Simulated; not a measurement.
# Cu2P2, PBE +U: a self-consistent calculation at fixed positions

Program: an electronic-structure code (development build), plane waves with its own PAW datasets. The cell is a known structure type with other elements put in, at an estimated volume. It was generated, and needn't be a real material.

## Input

Lengths are in Å, energies in eV and positions fractional. Keys for the starting density, mixing and convergence are left out.

```yaml
crystal:
  lattice:
    - [4.9328065, 2.46640325, 2.46640325]
    - [2.46640325, 4.9328065, 2.46640325]
    - [2.46640325, 2.46640325, 4.9328065]
  atoms:
    - { symbol: Cu, position: [0.0, 0.0, 0.0], spin: 2.0 }
    - { symbol: Cu, position: [0.5, 0.5, 0.5], spin: 2.0 }
    - { symbol: P, position: [0.25, 0.25, 0.25] }
    - { symbol: P, position: [0.75, 0.75, 0.75] }
kpoints:
  mp_grid: { grid: [6, 6, 6], shift: [0.5, 0.5, 0.5] }
magnetization:
  spin_polarized: true
scf:
  occupations: { method: fermi_dirac, width: 0.0692 }
hamiltonian:
  pseudopotentials: { kind: paw }
  xc: pbe
  hubbard:
    projectors: all-electron-ortho-atomic
    sites: [{ species: Cu, l: d, u_eff: 5.91 }]
basis:
  ecutwfc: 420
```

## Result

- Free energy: -14759.0320 eV per cell, -3689.7580 eV per atom (its zero depends on the PAW datasets)
- Energy extrapolated to zero smearing: -14759.0125 eV per cell
- Valence electrons: 48
- k-points at the start of the run: 28
- Spin: collinear, with every site's spin moment under 0.01 μB

Electrons near each atom are the smooth valence density's integral over a sphere (radii in Å: Cu 1.40, P 1.39). The spheres may overlap, only waves up to 11 Å⁻¹ are summed, and the values aren't ionic charges.

| Atom | Electrons |
|---|---|
| Cu 1 | 18.64 |
| Cu 2 | 18.64 |
| P 3 | 4.48 |
| P 4 | 4.48 |

Long-wave Fourier components of the smooth valence density, as its integral over the cell times exp(-iG·r), in electrons:

| h k l | d, Å | Re | Im |
|---|---|---|---|
| 0 1 1 | 2.848 | 25.4 | 0.00 |
| 1 0 1 | 2.848 | 25.4 | 0.00 |
| 1 1 0 | 2.848 | 25.4 | 0.00 |
| 2 2 2 | 2.848 | 25.5 | 0.00 |
| 1 1 2 | 2.466 | 28.2 | 0.00 |
| 1 2 1 | 2.466 | 28.2 | 0.00 |
| 2 1 1 | 2.466 | 28.2 | 0.00 |
| 0 1 -1 | 1.744 | 20.3 | 0.00 |
| 1 -1 0 | 1.744 | 20.3 | 0.00 |
| 1 0 -1 | 1.744 | 20.3 | 0.00 |
| 3 2 3 | 1.744 | 20.2 | 0.00 |
| 2 3 3 | 1.744 | 20.2 | 0.00 |
| 3 3 2 | 1.744 | 20.2 | 0.00 |
| 0 0 2 | 1.487 | 17.4 | 0.00 |

This state isn't known to be the ground state.
